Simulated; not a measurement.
# K2Yb2Si2S8, PBE: a self-consistent calculation at fixed positions

Program: an electronic-structure code (development build), plane waves with its own PAW datasets. The cell matches entry 8102900 of the Crystallography Open Database, at 0.996 times its volume per atom.

## Input

Lengths are in Å, energies in eV and positions fractional. Keys for the starting density, mixing and convergence are left out.

```yaml
crystal:
  lattice:
    - [6.307963, 0.0, 0.0]
    - [0.0, 6.548656, 0.0]
    - [-2.657714, 0.0, 8.137063]
  atoms:
    - { symbol: K, position: [0.2699, 0.1877, 0.0642] }
    - { symbol: K, position: [0.7301, 0.6877, 0.9358] }
    - { symbol: Yb, position: [0.23071, 0.16631, 0.54946] }
    - { symbol: Yb, position: [0.76929, 0.66631, 0.45054] }
    - { symbol: Si, position: [0.2179, 0.7034, 0.326] }
    - { symbol: Si, position: [0.7821, 0.2034, 0.674] }
    - { symbol: S, position: [0.0175, 0.4392, 0.2998] }
    - { symbol: S, position: [0.9825, 0.9392, 0.7002] }
    - { symbol: S, position: [0.9751, 0.9384, 0.2815] }
    - { symbol: S, position: [0.0249, 0.4384, 0.7185] }
    - { symbol: S, position: [0.5833, 0.2025, 0.8298] }
    - { symbol: S, position: [0.4167, 0.7025, 0.1702] }
    - { symbol: S, position: [0.4254, 0.7592, 0.569] }
    - { symbol: S, position: [0.5746, 0.2592, 0.431] }
kpoints:
  mp_grid: { grid: [3, 3, 3], shift: [0.0, 0.0, 0.5] }
magnetization:
  spin_polarized: false
scf:
  occupations: { method: fermi_dirac }
  lower_state_search: "off"
hamiltonian:
  pseudopotentials: { kind: paw }
  xc: pbe
basis:
  ecutwfc: 420
```

## Result

- Free energy: -39171.3637 eV per cell, -2797.9546 eV per atom (its zero depends on the PAW datasets)
- Energy extrapolated to zero smearing: -39171.1016 eV per cell
- Valence electrons: 122
- k-points at the start of the run: 10
- Spin: not polarised

Electrons near each atom are the smooth valence density's integral over a sphere (radii in Å: K 1.40, Yb 1.40, Si 1.40, S 1.32). The spheres may overlap, only waves up to 11 Å⁻¹ are summed, and the values aren't ionic charges.

| Atom | Electrons |
|---|---|
| K 1 | 7.82 |
| K 2 | 7.82 |
| Yb 3 | 21.98 |
| Yb 4 | 21.98 |
| Si 5 | 4.25 |
| Si 6 | 4.25 |
| S 7 | 5.47 |
| S 8 | 5.47 |
| S 9 | 5.46 |
| S 10 | 5.46 |
| S 11 | 5.45 |
| S 12 | 5.45 |
| S 13 | 5.46 |
| S 14 | 5.46 |

Long-wave Fourier components of the smooth valence density, as its integral over the cell times exp(-iG·r), in electrons:

| h k l | d, Å | Re | Im |
|---|---|---|---|
| 0 0 1 | 8.137 | -40.9 | 0.00 |
| 1 0 0 | 5.996 | 6.56 | 0.00 |
| 1 0 -1 | 5.755 | -8.40 | 0.00 |
| 0 1 1 | 5.102 | 14.0 | 7.79 |
| 0 1 -1 | 5.102 | -14.0 | -7.79 |
| 1 1 0 | 4.422 | -34.7 | -20.2 |
| 1 -1 0 | 4.422 | 34.7 | -20.2 |
| 1 1 -1 | 4.323 | 18.0 | 14.7 |
| 1 -1 -1 | 4.323 | -18.0 | 14.7 |
| 1 0 1 | 4.239 | -5.52 | 0.00 |
| 0 0 2 | 4.069 | 24.6 | 0.00 |
| 1 0 -2 | 3.991 | 21.7 | 0.00 |
| 1 1 1 | 3.559 | 17.1 | 12.1 |
| 1 -1 1 | 3.559 | -17.1 | 12.1 |

This state isn't known to be the ground state.
